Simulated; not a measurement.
# CuEuO2, PBE with spin-orbit coupling: a self-consistent calculation at fixed positions

Program: an electronic-structure code (development build), plane waves with its own PAW datasets. The cell matches entry 9008173 of the Crystallography Open Database, at 0.963 times its volume per atom.

## Input

Lengths are in Å, energies in eV and positions fractional. Keys for the starting density, mixing and convergence are left out.

```yaml
crystal:
  lattice:
    - [1.79236616, 1.03482236, 5.61904323]
    - [-1.79236616, 1.03482236, 5.61904323]
    - [0.0, -2.06964471, 5.61904323]
  atoms:
    - { symbol: Cu, position: [0.0, 0.0, 0.0], spin: 1, spin_axis: [0.0, -0.34563, 0.93837] }
    - { symbol: Eu, position: [0.5, 0.5, 0.5], spin: -7, spin_axis: [0.0, -0.34563, 0.93837] }
    - { symbol: O, position: [0.108, 0.108, 0.108] }
    - { symbol: O, position: [0.892, 0.892, 0.892] }
kpoints:
  mp_grid: { grid: [6, 6, 6], shift: [0.0, 0.0, 0.0] }
magnetization:
  noncollinear: true
  spin_orbit: true
scf:
  occupations: { method: cold, width: 0.0113 }
hamiltonian:
  pseudopotentials: { kind: paw_fr }
  xc: pbe
basis:
  ecutwfc: 420
```

## Result

- Free energy: -16539.1597 eV per cell, -4134.7899 eV per atom (its zero depends on the PAW datasets)
- Energy extrapolated to zero smearing: -16539.1596 eV per cell
- Valence electrons: 48
- k-points at the start of the run: 68
- Spin: spinor wavefunctions
- Total spin moment of the cell: about (0.0, 0.0, -6.0) μB

Electrons near each atom are the smooth valence density's integral over a sphere (radii in Å: Cu 1.40, Eu 1.40, O 0.95). The spheres may overlap, only waves up to 11 Å⁻¹ are summed, and the values aren't ionic charges. The spin moments are the program's own, under a smooth weight round each atom that overlaps its neighbours', so an atom can show some of a neighbour's spin and they needn't add up to the total.

| Atom | Electrons | Spin moment (x, y, z), μB |
|---|---|---|
| Cu 1 | 19.03 | 0.00, 0.00, 0.08 |
| Eu 2 | 14.91 | 0.00, -0.02, -5.82 |
| O 3 | 5.73 | 0.00, 0.00, -0.07 |
| O 4 | 5.73 | 0.00, 0.00, -0.07 |

Long-wave Fourier components of the smooth valence density, as its integral over the cell times exp(-iG·r), in electrons:

| h k l | d, Å | Re | Im |
|---|---|---|---|
| 1 1 1 | 5.619 | -1.61 | 0.00 |
| 0 1 0 | 3.053 | 12.0 | 0.00 |
| 1 0 0 | 3.053 | 12.0 | 0.00 |
| 0 0 1 | 3.053 | 12.0 | 0.00 |
| 0 1 1 | 2.913 | 25.6 | 0.00 |
| 1 0 1 | 2.913 | 25.6 | 0.00 |
| 1 1 0 | 2.913 | 25.6 | 0.00 |
| 2 2 2 | 2.809 | 18.1 | 0.00 |
| 1 2 1 | 2.499 | 14.1 | 0.00 |
| 2 1 1 | 2.499 | 14.1 | 0.00 |
| 1 1 2 | 2.499 | 14.1 | 0.00 |
| 1 2 2 | 2.284 | -1.63 | 0.00 |
| 2 1 2 | 2.284 | -1.63 | 0.00 |
| 2 2 1 | 2.284 | -1.63 | 0.00 |

This state isn't known to be the ground state.
